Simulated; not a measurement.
# Ge3Tb, PBE: a self-consistent calculation at fixed positions

Program: an electronic-structure code (development build), plane waves with its own PAW datasets. The cell is a known structure type with other elements put in, then strained and with its atoms displaced. It was generated, and needn't be a real material.

## Input

Lengths are in Å, energies in eV and positions fractional. Keys for the starting density, mixing and convergence are left out.

```yaml
crystal:
  lattice:
    - [4.352271, -0.005051, 0.024338]
    - [-0.005051, 4.405778, 0.0932]
    - [0.024338, 0.0932, 4.421292]
  atoms:
    - { symbol: Ge, position: [0.026583, 0.488495, 0.474499] }
    - { symbol: Ge, position: [0.491168, 0.997949, 0.465062] }
    - { symbol: Ge, position: [0.487449, 0.516151, 0.007096] }
    - { symbol: Tb, position: [0.981734, 0.002165, 0.005531] }
kpoints:
  mp_grid: { grid: [4, 4, 4], shift: [0.0, 0.0, 0.0] }
magnetization:
  spin_polarized: false
scf:
  occupations: { method: fermi_dirac }
  lower_state_search: "off"
hamiltonian:
  pseudopotentials: { kind: paw }
  xc: pbe
basis:
  ecutwfc: 420
```

## Result

- Free energy: -22825.4711 eV per cell, -5706.3678 eV per atom (its zero depends on the PAW datasets)
- Energy extrapolated to zero smearing: -22825.1040 eV per cell
- Valence electrons: 61
- k-points at the start of the run: 36
- Spin: not polarised

Electrons near each atom are the smooth valence density's integral over a sphere (radii in Å: Ge 1.40, Tb 1.40). The spheres may overlap, only waves up to 11 Å⁻¹ are summed, and the values aren't ionic charges.

| Atom | Electrons |
|---|---|
| Ge 1 | 12.77 |
| Ge 2 | 12.76 |
| Ge 3 | 12.76 |
| Tb 4 | 16.97 |

Long-wave Fourier components of the smooth valence density, as its integral over the cell times exp(-iG·r), in electrons:

| h k l | d, Å | Re | Im |
|---|---|---|---|
| 0 0 1 | 4.418 | 3.60 | -5.38 |
| 0 1 0 | 4.403 | 3.28 | 0.28 |
| 1 0 0 | 4.352 | 2.95 | -1.75 |
| 0 1 1 | 3.187 | 2.27 | 0.84 |
| 1 0 1 | 3.118 | 1.68 | 3.33 |
| 1 -1 0 | 3.099 | 2.09 | 5.19 |
| 1 1 0 | 3.091 | 2.05 | 1.23 |
| 1 0 -1 | 3.083 | 2.35 | 2.13 |
| 0 1 -1 | 3.055 | 2.17 | 1.98 |
| 1 1 1 | 2.579 | 36.1 | 3.14 |
| 1 -1 -1 | 2.564 | 35.2 | -1.33 |
| 1 -1 1 | 2.512 | 35.3 | 3.64 |
| 1 1 -1 | 2.489 | 35.0 | -1.91 |
| 0 0 2 | 2.209 | 31.1 | 4.47 |

This state isn't known to be the ground state.
